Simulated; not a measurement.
# Zn3Se3As, PBE with spin-orbit coupling: a self-consistent calculation at fixed positions

Program: an electronic-structure code (development build), plane waves with its own PAW datasets. The cell is a known structure type with other elements put in, at an estimated volume. It was generated, and needn't be a real material.

## Input

Lengths are in Å, energies in eV and positions fractional. Keys for the starting density, mixing and convergence are left out.

```yaml
crystal:
  lattice:
    - [4.441097, 2.564065, 2.12801]
    - [-4.441097, 2.564065, 2.12801]
    - [0.0, -5.12814, 2.12801]
  atoms:
    - { symbol: Zn, position: [0.2052, 0.2052, 0.5896] }
    - { symbol: Zn, position: [0.5896, 0.2052, 0.2052] }
    - { symbol: Zn, position: [0.2052, 0.5896, 0.2052] }
    - { symbol: Se, position: [0.6532, 0.6532, 0.0376] }
    - { symbol: Se, position: [0.0376, 0.6532, 0.6532] }
    - { symbol: Se, position: [0.6532, 0.0376, 0.6532] }
    - { symbol: As, position: [0.745, 0.745, 0.745] }
kpoints:
  mp_grid: { grid: [4, 4, 4], shift: [0.0, 0.0, 0.0] }
magnetization:
  noncollinear: true
  spin_orbit: true
scf:
  occupations: { method: fermi_dirac }
hamiltonian:
  pseudopotentials: { kind: paw_fr }
  xc: pbe
basis:
  ecutwfc: 420
```

## Result

- Free energy: -31214.5408 eV per cell, -4459.2201 eV per atom (its zero depends on the PAW datasets)
- Energy extrapolated to zero smearing: -31214.4800 eV per cell
- Valence electrons: 99
- k-points at the start of the run: 13
- Spin: spinor wavefunctions, with every site's spin moment under 0.01 μB

Electrons near each atom are the smooth valence density's integral over a sphere (radii in Å: Zn 1.40, Se 1.40, As 1.40). The spheres may overlap, only waves up to 11 Å⁻¹ are summed, and the values aren't ionic charges.

| Atom | Electrons |
|---|---|
| Zn 1 | 10.94 |
| Zn 2 | 10.94 |
| Zn 3 | 10.94 |
| Se 4 | 15.45 |
| Se 5 | 15.45 |
| Se 6 | 15.45 |
| As 7 | 15.69 |

Long-wave Fourier components of the smooth valence density, as its integral over the cell times exp(-iG·r), in electrons:

| h k l | d, Å | Re | Im |
|---|---|---|---|
| 0 0 1 | 4.912 | -5.66 | 17.4 |
| 0 1 0 | 4.912 | -5.66 | 17.4 |
| 1 0 0 | 4.912 | -5.66 | 17.4 |
| 0 1 -1 | 4.441 | 0.70 | 0.00 |
| 1 0 -1 | 4.441 | 0.70 | 0.00 |
| 1 -1 0 | 4.441 | 0.70 | 0.00 |
| 1 -1 -1 | 3.294 | 9.48 | -11.1 |
| 1 1 -1 | 3.294 | 9.48 | 11.1 |
| 1 -1 1 | 3.294 | 9.48 | 11.1 |
| 0 1 1 | 2.948 | -23.9 | 20.9 |
| 1 0 1 | 2.948 | -23.9 | 20.9 |
| 1 1 0 | 2.948 | -23.9 | 20.9 |
| 1 0 -2 | 2.646 | -2.73 | -3.50 |
| 0 1 -2 | 2.646 | -2.73 | -3.50 |

This state isn't known to be the ground state.
